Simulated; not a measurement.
# Hf2Si2Te2Ca2Cl2F2, a composed functional: a self-consistent calculation at fixed positions

Program: an electronic-structure code (development build), plane waves with its own PAW datasets. The cell is a stack of two films. It was generated, and needn't be a real material.

## Input

Lengths are in Å, energies in eV and positions fractional. Keys for the starting density, mixing and convergence are left out.

```yaml
crystal:
  lattice:
    - [3.795382, -0.007843, -0.001569]
    - [0.01823, -8.799345, -0.004486]
    - [-0.003161, 0.003888, 7.642792]
  atoms:
    - { symbol: Hf, position: [0.836978, 0.550605, 0.391703] }
    - { symbol: Hf, position: [0.36959, 0.97976, 0.119502] }
    - { symbol: Si, position: [0.339369, 0.775382, 0.383574] }
    - { symbol: Si, position: [0.843062, 0.775476, 0.131404] }
    - { symbol: Te, position: [0.832448, 0.13805, 0.359961] }
    - { symbol: Te, position: [0.397222, 0.434351, 0.103898] }
    - { symbol: Ca, position: [0.65977, 0.970925, 0.760337] }
    - { symbol: Ca, position: [0.089332, 0.537059, 0.803998] }
    - { symbol: Cl, position: [0.63196, 0.29569, 0.928744] }
    - { symbol: Cl, position: [0.139729, 0.192248, 0.597697] }
    - { symbol: F, position: [0.150048, 0.817836, 0.66438] }
    - { symbol: F, position: [0.644596, 0.691279, 0.880188] }
kpoints:
  mp_grid: { grid: [5, 2, 3], shift: [0.5, 0.5, 0.0] }
magnetization:
  spin_polarized: false
scf:
  occupations: { method: fermi_dirac }
  lower_state_search: "off"
hamiltonian:
  pseudopotentials: { kind: paw }
  xc: { exchange: r2scan, correlation: pbe }
basis:
  ecutwfc: 500
```

## Result

- Free energy: -54159.2213 eV per cell, -4513.2684 eV per atom (its zero depends on the PAW datasets)
- Energy extrapolated to zero smearing: -54159.0915 eV per cell
- Valence electrons: 140
- k-points at the start of the run: 15
- Spin: not polarised

Electrons near each atom are the smooth valence density's integral over a sphere (radii in Å: Hf 1.40, Si 1.40, Te 1.40, Ca 1.40, Cl 1.28, F 0.96). The spheres may overlap, only waves up to 11 Å⁻¹ are summed, and the values aren't ionic charges.

| Atom | Electrons |
|---|---|
| Hf 1 | 23.81 |
| Hf 2 | 24.02 |
| Si 3 | 3.24 |
| Si 4 | 3.38 |
| Te 5 | 14.32 |
| Te 6 | 14.66 |
| Ca 7 | 8.39 |
| Ca 8 | 8.50 |
| Cl 9 | 6.63 |
| Cl 10 | 6.44 |
| F 11 | 6.72 |
| F 12 | 6.75 |

Long-wave Fourier components of the smooth valence density, as its integral over the cell times exp(-iG·r), in electrons:

| h k l | d, Å | Re | Im |
|---|---|---|---|
| 0 1 0 | 8.799 | -0.90 | 4.58 |
| 0 0 1 | 7.643 | 6.39 | -22.5 |
| 0 1 -1 | 5.773 | 17.5 | 0.31 |
| 0 1 1 | 5.767 | 1.70 | 0.24 |
| 0 2 0 | 4.400 | 35.8 | -9.69 |
| 0 0 2 | 3.821 | -3.76 | 4.70 |
| 0 2 -1 | 3.815 | 16.4 | 47.3 |
| 0 2 1 | 3.811 | 2.94 | 2.78 |
| 1 0 0 | 3.795 | -4.86 | 7.12 |
| 0 1 -2 | 3.506 | -7.30 | 23.5 |
| 0 1 2 | 3.504 | -11.2 | -36.3 |
| 1 1 0 | 3.490 | -14.0 | -13.1 |
| 1 -1 0 | 3.480 | -15.8 | -15.9 |
| 1 0 -1 | 3.400 | -36.1 | -27.3 |

This state isn't known to be the ground state.
